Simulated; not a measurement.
# Sn24Ir6Li6, r2SCAN: a self-consistent calculation at fixed positions

Program: an electronic-structure code (development build), plane waves with its own PAW datasets. The cell is a slab in vacuum. It was generated, and needn't be a real material.

## Input

Lengths are in Å, energies in eV and positions fractional. Keys for the starting density, mixing and convergence are left out.

```yaml
crystal:
  lattice:
    - [6.778237, 0.0, 0.0]
    - [-0.001046, 6.775484, 0.0]
    - [0.0, 0.0, 33.20706916]
  atoms:
    - { symbol: Sn, position: [0.026861, 0.854424, 0.35706247] }
    - { symbol: Sn, position: [0.540736, 0.364042, 0.5303721] }
    - { symbol: Sn, position: [0.052309, 0.857917, 0.69969077] }
    - { symbol: Sn, position: [0.869941, 0.37503, 0.3606315] }
    - { symbol: Sn, position: [0.359655, 0.844168, 0.53680692] }
    - { symbol: Sn, position: [0.877132, 0.346966, 0.70204852] }
    - { symbol: Sn, position: [0.338185, 0.520705, 0.35890282] }
    - { symbol: Sn, position: [0.84417, 0.034234, 0.53003711] }
    - { symbol: Sn, position: [0.359692, 0.525553, 0.70848249] }
    - { symbol: Sn, position: [0.533139, 0.017302, 0.36114976] }
    - { symbol: Sn, position: [0.014781, 0.531927, 0.53072074] }
    - { symbol: Sn, position: [0.519387, 0.031793, 0.69822889] }
    - { symbol: Sn, position: [0.844962, 0.351539, 0.26523696] }
    - { symbol: Sn, position: [0.34748, 0.846501, 0.43538075] }
    - { symbol: Sn, position: [0.849313, 0.361731, 0.60933054] }
    - { symbol: Sn, position: [0.049993, 0.892248, 0.26423964] }
    - { symbol: Sn, position: [0.536135, 0.351081, 0.43847073] }
    - { symbol: Sn, position: [0.015455, 0.848434, 0.60502418] }
    - { symbol: Sn, position: [0.514031, 0.046618, 0.25596959] }
    - { symbol: Sn, position: [0.032097, 0.499052, 0.43326082] }
    - { symbol: Sn, position: [0.533424, 0.030687, 0.60856167] }
    - { symbol: Sn, position: [0.353485, 0.559647, 0.26262689] }
    - { symbol: Sn, position: [0.860222, 0.027403, 0.43678467] }
    - { symbol: Sn, position: [0.356188, 0.55387, 0.6054751] }
    - { symbol: Ir, position: [0.670632, 0.693743, 0.40055568] }
    - { symbol: Ir, position: [0.186845, 0.22532, 0.57145385] }
    - { symbol: Ir, position: [0.69542, 0.69757, 0.73748478] }
    - { symbol: Ir, position: [0.187789, 0.181532, 0.39438937] }
    - { symbol: Ir, position: [0.708009, 0.703383, 0.57078045] }
    - { symbol: Ir, position: [0.195419, 0.197148, 0.74403041] }
    - { symbol: Li, position: [0.201684, 0.184214, 0.31311409] }
    - { symbol: Li, position: [0.682522, 0.681007, 0.48226568] }
    - { symbol: Li, position: [0.183331, 0.184588, 0.65671924] }
    - { symbol: Li, position: [0.709412, 0.701895, 0.31176473] }
    - { symbol: Li, position: [0.17039, 0.190434, 0.48784894] }
    - { symbol: Li, position: [0.696432, 0.708419, 0.6563527] }
kpoints:
  mp_grid: { grid: [3, 3, 1], shift: [0.0, 0.0, 0.0] }
magnetization:
  spin_polarized: false
scf:
  occupations: { method: fermi_dirac, width: 0.0119 }
  lower_state_search: "off"
hamiltonian:
  pseudopotentials: { kind: paw }
  xc: r2scan
efield:
  axis: 3
  dipole_correction: true
  amplitude: 0.287
basis:
  ecutwfc: 500
```

## Result

- Free energy: -217849.2117 eV per cell, -6051.3670 eV per atom (its zero depends on the PAW datasets)
- Energy extrapolated to zero smearing: -217849.2066 eV per cell
- Valence electrons: 456
- k-points at the start of the run: 5
- Spin: not polarised

Electrons near each atom are the smooth valence density's integral over a sphere (radii in Å: Sn 1.40, Ir 1.40, Li 1.40). The spheres may overlap, only waves up to 11 Å⁻¹ are summed, and the values aren't ionic charges.

| Atom | Electrons |
|---|---|
| Sn 1 | 12.23 |
| Sn 2 | 12.24 |
| Sn 3 | 12.15 |
| Sn 4 | 12.27 |
| Sn 5 | 12.24 |
| Sn 6 | 12.14 |
| Sn 7 | 12.23 |
| Sn 8 | 12.25 |
| Sn 9 | 12.16 |
| Sn 10 | 12.23 |
| Sn 11 | 12.28 |
| Sn 12 | 12.16 |
| Sn 13 | 12.06 |
| Sn 14 | 12.24 |
| Sn 15 | 12.26 |
| Sn 16 | 12.12 |
| Sn 17 | 12.21 |
| Sn 18 | 12.31 |
| Sn 19 | 12.05 |
| Sn 20 | 12.28 |
| Sn 21 | 12.26 |
| Sn 22 | 12.06 |
| Sn 23 | 12.23 |
| Sn 24 | 12.26 |
| Ir 25 | 15.98 |
| Ir 26 | 15.91 |
| Ir 27 | 15.71 |
| Ir 28 | 16.04 |
| Ir 29 | 16.12 |
| Ir 30 | 15.72 |
| Li 31 | 2.78 |
| Li 32 | 2.78 |
| Li 33 | 2.76 |
| Li 34 | 2.64 |
| Li 35 | 2.71 |
| Li 36 | 2.79 |

Long-wave Fourier components of the smooth valence density, as its integral over the cell times exp(-iG·r), in electrons:

| h k l | d, Å | Re | Im |
|---|---|---|---|
| 0 0 1 | 33.207 | -276 | 5.48 |
| 0 0 2 | 16.604 | -12.9 | -2.40 |
| 0 0 3 | 11.069 | 75.9 | -6.86 |
| 0 0 4 | 8.302 | 5.63 | -1.25 |
| 1 0 0 | 6.778 | 2.32 | -2.51 |
| 0 1 0 | 6.776 | -0.47 | 0.41 |
| 0 0 5 | 6.641 | 19.7 | 40.6 |
| 1 0 1 | 6.641 | -5.15 | -3.29 |
| 1 0 -1 | 6.641 | -0.06 | -3.58 |
| 0 1 1 | 6.639 | 1.81 | -4.91 |
| 0 1 -1 | 6.639 | 4.37 | 0.89 |
| 1 0 2 | 6.275 | 5.14 | 12.1 |
| 1 0 -2 | 6.275 | -4.21 | 7.83 |
| 0 1 2 | 6.273 | -2.34 | 1.22 |

This state isn't known to be the ground state.
